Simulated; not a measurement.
# Si4Er2Co4, PBE +U: a self-consistent calculation at fixed positions

Program: an electronic-structure code (development build), plane waves with its own PAW datasets. The cell is a known structure type with other elements put in, at an estimated volume. It was generated, and needn't be a real material.

## Input

Lengths are in Å, energies in eV and positions fractional. Keys for the starting density, mixing and convergence are left out.

```yaml
crystal:
  lattice:
    - [1.93725301, 5.81175802, -4.84802351]
    - [3.87450501, 0.0, 0.0]
    - [-1.93725301, 1.93725201, 4.84802351]
  atoms:
    - { symbol: Si, position: [0.31, 0.38, 0.07], spin: 0.0 }
    - { symbol: Si, position: [0.81, 0.38, 0.57], spin: 0.0 }
    - { symbol: Si, position: [0.19, 0.62, 0.43], spin: 0.0 }
    - { symbol: Si, position: [0.69, 0.62, 0.93], spin: 0.0 }
    - { symbol: Er, position: [0.0, 0.0, 0.0], spin: 3.0 }
    - { symbol: Er, position: [0.5, 0.0, 0.5], spin: -3.0 }
    - { symbol: Co, position: [0.125, 0.25, 0.625], spin: 3.0 }
    - { symbol: Co, position: [0.625, 0.25, 0.125], spin: -3.0 }
    - { symbol: Co, position: [0.375, 0.75, 0.875], spin: 3.0 }
    - { symbol: Co, position: [0.875, 0.75, 0.375], spin: -3.0 }
kpoints:
  mp_grid: { grid: [3, 5, 4], shift: [0.5, 0.5, 0.0] }
magnetization:
  spin_polarized: true
scf:
  occupations: { method: fermi_dirac }
hamiltonian:
  pseudopotentials: { kind: paw }
  xc: pbe
  hubbard:
    projectors: all-electron-ortho-atomic
    sites:
      - { species: Co, l: d, u_eff: 1.73 }
      - { species: Er, l: f, u_eff: 7.19 }
basis:
  ecutwfc: 420
```

## Result

- Free energy: -47223.4511 eV per cell, -4722.3451 eV per atom (its zero depends on the PAW datasets)
- Energy extrapolated to zero smearing: -47223.3653 eV per cell
- Valence electrons: 128
- k-points at the start of the run: 31
- Spin: collinear
- Total spin moment of the cell: about 0.0 μB

Electrons near each atom are the smooth valence density's integral over a sphere (radii in Å: Si 1.40, Er 1.40, Co 1.39). The spheres may overlap, only waves up to 11 Å⁻¹ are summed, and the values aren't ionic charges. The spin moments are the program's own, from other spheres that don't overlap.

| Atom | Electrons | Spin moment, μB |
|---|---|---|
| Si 1 | 3.86 | 0.00 |
| Si 2 | 3.86 | 0.00 |
| Si 3 | 3.86 | 0.00 |
| Si 4 | 3.86 | 0.00 |
| Er 5 | 19.90 | 3.03 |
| Er 6 | 19.90 | -3.03 |
| Co 7 | 17.10 | -0.01 |
| Co 8 | 17.10 | 0.01 |
| Co 9 | 17.10 | 0.01 |
| Co 10 | 17.10 | -0.01 |

Long-wave Fourier components of the smooth valence density, as its integral over the cell times exp(-iG·r), in electrons:

| h k l | d, Å | Re | Im |
|---|---|---|---|
| 1 0 -1 | 4.848 | -23.2 | 0.00 |
| 2 0 0 | 3.598 | 27.1 | 0.00 |
| 1 1 -1 | 3.598 | 27.1 | 0.00 |
| 0 1 0 | 3.598 | 27.1 | 0.00 |
| 1 0 1 | 3.598 | 27.1 | 0.00 |
| 1 -1 1 | 2.740 | -18.0 | 0.00 |
| 2 1 0 | 2.740 | -18.1 | 0.00 |
| 3 0 -1 | 2.482 | 26.2 | 0.00 |
| 1 -1 -1 | 2.482 | 26.2 | 0.00 |
| 2 1 -2 | 2.482 | 26.2 | 0.00 |
| 0 0 2 | 2.482 | 26.2 | 0.00 |
| 2 0 -2 | 2.424 | 66.7 | 0.00 |
| 2 -1 0 | 2.385 | 68.0 | 0.00 |
| 3 1 -1 | 2.385 | 68.0 | 0.00 |

This state isn't known to be the ground state. An open f shell has many self-consistent states, and a run often ends in a higher one.
